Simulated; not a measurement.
# As4Mn4K4, PBE: a self-consistent calculation at fixed positions

Program: an electronic-structure code (development build), plane waves with its own PAW datasets. The cell is disordered. It was generated, and needn't be a real material.

## Input

Lengths are in Å, energies in eV and positions fractional. Keys for the starting density, mixing and convergence are left out.

```yaml
crystal:
  lattice:
    - [6.375931, 1.034009, -0.91354]
    - [-0.62239, 6.599109, -0.201302]
    - [-0.45724, 0.985919, 6.783458]
  atoms:
    - { symbol: As, position: [0.482676, 0.929421, 0.448805] }
    - { symbol: As, position: [0.986011, 0.674172, 0.017897] }
    - { symbol: As, position: [0.716998, 0.895935, 0.775608] }
    - { symbol: As, position: [0.491333, 0.231981, 0.629815] }
    - { symbol: Mn, position: [0.878593, 0.190863, 0.597093] }
    - { symbol: Mn, position: [0.483565, 0.143267, 0.110928] }
    - { symbol: Mn, position: [0.688381, 0.473424, 0.86286] }
    - { symbol: Mn, position: [0.263535, 0.431562, 0.825349] }
    - { symbol: K, position: [0.031651, 0.241306, 0.197292] }
    - { symbol: K, position: [0.267352, 0.898211, 0.793392] }
    - { symbol: K, position: [0.904871, 0.652176, 0.499398] }
    - { symbol: K, position: [0.421629, 0.570276, 0.235108] }
kpoints:
  mp_grid: { grid: [3, 3, 3], shift: [0.0, 0.5, 0.0] }
magnetization:
  spin_polarized: false
scf:
  occupations: { method: fermi_dirac }
  lower_state_search: "off"
hamiltonian:
  pseudopotentials: { kind: paw }
  xc: pbe
basis:
  ecutwfc: 420
```

## Result

- Free energy: -41158.3484 eV per cell, -3429.8624 eV per atom (its zero depends on the PAW datasets)
- Energy extrapolated to zero smearing: -41157.8933 eV per cell
- Valence electrons: 156
- k-points at the start of the run: 14
- Spin: not polarised

Electrons near each atom are the smooth valence density's integral over a sphere (radii in Å: As 1.40, Mn 1.40, K 1.40). The spheres may overlap, only waves up to 11 Å⁻¹ are summed, and the values aren't ionic charges.

| Atom | Electrons |
|---|---|
| As 1 | 14.14 |
| As 2 | 14.10 |
| As 3 | 14.20 |
| As 4 | 14.12 |
| Mn 5 | 14.12 |
| Mn 6 | 14.04 |
| Mn 7 | 14.13 |
| Mn 8 | 14.13 |
| K 9 | 7.93 |
| K 10 | 8.02 |
| K 11 | 7.93 |
| K 12 | 7.96 |

Long-wave Fourier components of the smooth valence density, as its integral over the cell times exp(-iG·r), in electrons:

| h k l | d, Å | Re | Im |
|---|---|---|---|
| 0 0 1 | 6.696 | 5.74 | 31.8 |
| 0 1 0 | 6.555 | 1.04 | -12.5 |
| 1 0 0 | 6.388 | -20.1 | 10.9 |
| 1 0 -1 | 5.137 | 21.3 | -6.82 |
| 0 1 1 | 5.034 | -18.7 | 4.39 |
| 1 1 0 | 4.806 | -21.1 | 19.6 |
| 0 1 -1 | 4.398 | -25.5 | 10.9 |
| 1 -1 0 | 4.374 | -13.2 | -8.56 |
| 1 0 1 | 4.236 | -5.76 | -8.87 |
| 1 -1 -1 | 4.098 | 10.7 | -25.4 |
| 1 1 -1 | 3.991 | 7.92 | 8.53 |
| 1 1 1 | 3.824 | -13.7 | 16.7 |
| 0 0 2 | 3.348 | -3.18 | -6.19 |
| 1 -1 1 | 3.341 | 8.80 | -8.27 |

This state isn't known to be the ground state.
